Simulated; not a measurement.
# O2AgNi, PBE: a self-consistent calculation at fixed positions

Program: an electronic-structure code (development build), plane waves with its own PAW datasets. The cell is a known structure type with other elements put in, at an estimated volume. It was generated, and needn't be a real material.

## Input

Lengths are in Å, energies in eV and positions fractional. Keys for the starting density, mixing and convergence are left out.

```yaml
crystal:
  lattice:
    - [0.0, 2.74844456, 0.0]
    - [2.97252316, -1.37422228, 0.0]
    - [1.77456105, 0.0, -5.46575252]
  atoms:
    - { symbol: O, position: [0.1457, 0.2914, 0.301] }
    - { symbol: O, position: [0.8543, 0.7086, 0.699] }
    - { symbol: Ag, position: [0.0, 0.0, 0.0] }
    - { symbol: Ni, position: [0.5, 0.0, 0.5], spin: 2, spin_axis: [1.0, 0.0, 0.0] }
kpoints:
  mp_grid: { grid: [7, 6, 4], shift: [0.5, 0.0, 0.5] }
magnetization:
  noncollinear: true
  spin_orbit: false
  spin_spiral: { q: [0.125, 0.0, 0.0] }
scf:
  occupations: { method: fermi_dirac }
hamiltonian:
  pseudopotentials: { kind: paw }
  xc: pbe
basis:
  ecutwfc: 420
```

## Result

- Free energy: -14561.9564 eV per cell, -3640.4891 eV per atom (its zero depends on the PAW datasets)
- Energy extrapolated to zero smearing: -14561.9093 eV per cell
- Valence electrons: 49
- k-points at the start of the run: 84
- Spin: spinor wavefunctions

Electrons near each atom are the smooth valence density's integral over a sphere (radii in Å: O 0.95, Ag 1.40, Ni 1.38). The spheres may overlap, only waves up to 11 Å⁻¹ are summed, and the values aren't ionic charges. The spin moments are the program's own, under a smooth weight round each atom that overlaps its neighbours', so an atom can show some of a neighbour's spin and they needn't add up to the total. Each is in the spiral's frame at its atom.

| Atom | Electrons | Spin moment (x, y, z), μB |
|---|---|---|
| O 1 | 5.66 | 0.01, 0.00, 0.00 |
| O 2 | 5.66 | 0.01, 0.00, 0.00 |
| Ag 3 | 18.07 | 0.00, 0.00, 0.00 |
| Ni 4 | 18.82 | 0.03, 0.00, 0.00 |

Long-wave Fourier components of the smooth valence density, as the integral over the cell of the density times exp(-iG·r), in electrons:

| h k l | d, Å | Re | Im |
|---|---|---|---|
| 0 0 1 | 5.466 | -3.17 | 0.00 |
| 0 1 1 | 2.904 | -8.07 | 0.00 |
| 0 1 0 | 2.827 | 22.9 | 0.00 |
| 0 0 2 | 2.733 | 18.0 | 0.00 |
| 1 0 0 | 2.472 | 3.16 | 0.00 |
| 1 -1 0 | 2.472 | 3.16 | 0.00 |
| 1 0 1 | 2.376 | 15.3 | 0.00 |
| 1 -1 -1 | 2.376 | 15.3 | 0.00 |
| 0 1 2 | 2.363 | 27.8 | 0.00 |
| 0 1 -1 | 2.244 | 5.13 | 0.00 |
| 1 0 -1 | 2.146 | 24.0 | 0.00 |
| 1 -1 1 | 2.146 | 24.0 | 0.00 |
| 1 0 2 | 1.970 | -2.17 | 0.00 |
| 1 -1 -2 | 1.970 | -2.17 | 0.00 |

This state isn't known to be the ground state.
